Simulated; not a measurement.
# As4KClO6, PBEsol with spin-orbit coupling: a self-consistent calculation at fixed positions

Program: an electronic-structure code (development build), plane waves with its own PAW datasets. The cell matches entry 4518918 of the Crystallography Open Database, at 1.018 times its volume per atom.

## Input

Lengths are in Å, energies in eV and positions fractional. Keys for the starting density, mixing and convergence are left out.

```yaml
crystal:
  lattice:
    - [5.256472, 0.0, 0.0]
    - [-2.628236, 4.552243, 0.0]
    - [0.0, 0.0, 8.900342]
  atoms:
    - { symbol: As, position: [0.33333, 0.66667, 0.29528] }
    - { symbol: As, position: [0.66667, 0.33333, 0.29528] }
    - { symbol: As, position: [0.33333, 0.66667, 0.70472] }
    - { symbol: As, position: [0.66667, 0.33333, 0.70472] }
    - { symbol: K, position: [0.0, 0.0, 0.0] }
    - { symbol: Cl, position: [0.0, 0.0, 0.5] }
    - { symbol: O, position: [0.5, 0.5, 0.1861] }
    - { symbol: O, position: [0.0, 0.5, 0.1861] }
    - { symbol: O, position: [0.5, 0.0, 0.1861] }
    - { symbol: O, position: [0.5, 0.5, 0.8139] }
    - { symbol: O, position: [0.5, 0.0, 0.8139] }
    - { symbol: O, position: [0.0, 0.5, 0.8139] }
kpoints:
  mp_grid: { grid: [4, 4, 2], shift: [0.0, 0.0, 0.5] }
magnetization:
  noncollinear: true
  spin_orbit: true
scf:
  occupations: { method: fermi_dirac }
hamiltonian:
  pseudopotentials: { kind: paw_fr }
  xc: pbesol
basis:
  ecutwfc: 420
```

## Result

- Free energy: -25195.4517 eV per cell, -2099.6210 eV per atom (its zero depends on the PAW datasets)
- Energy extrapolated to zero smearing: -25195.4517 eV per cell
- Valence electrons: 112
- k-points at the start of the run: 4
- Spin: spinor wavefunctions, with every site's spin moment under 0.01 μB

Electrons near each atom are the smooth valence density's integral over a sphere (radii in Å: As 1.40, K 1.40, Cl 1.28, O 0.95). The spheres may overlap, only waves up to 11 Å⁻¹ are summed, and the values aren't ionic charges.

| Atom | Electrons |
|---|---|
| As 1 | 15.07 |
| As 2 | 15.07 |
| As 3 | 15.07 |
| As 4 | 15.07 |
| K 5 | 7.79 |
| Cl 6 | 6.12 |
| O 7 | 5.77 |
| O 8 | 5.77 |
| O 9 | 5.77 |
| O 10 | 5.77 |
| O 11 | 5.77 |
| O 12 | 5.77 |

Long-wave Fourier components of the smooth valence density, as its integral over the cell times exp(-iG·r), in electrons:

| h k l | d, Å | Re | Im |
|---|---|---|---|
| 0 0 1 | 8.900 | -0.52 | 0.00 |
| 1 0 0 | 4.552 | -22.9 | 0.00 |
| 1 -1 0 | 4.552 | -22.9 | 0.00 |
| 0 1 0 | 4.552 | -22.9 | 0.00 |
| 0 0 2 | 4.450 | -50.1 | 0.00 |
| 1 0 1 | 4.053 | 3.98 | 0.00 |
| 1 0 -1 | 4.053 | 3.98 | 0.00 |
| 1 -1 1 | 4.053 | 3.98 | 0.00 |
| 1 -1 -1 | 4.053 | 3.98 | 0.00 |
| 0 1 1 | 4.053 | 3.98 | 0.00 |
| 0 1 -1 | 4.053 | 3.98 | 0.00 |
| 0 1 2 | 3.182 | 32.6 | 0.00 |
| 0 1 -2 | 3.182 | 32.6 | 0.00 |
| 1 0 2 | 3.182 | 32.6 | 0.00 |

This state isn't known to be the ground state.
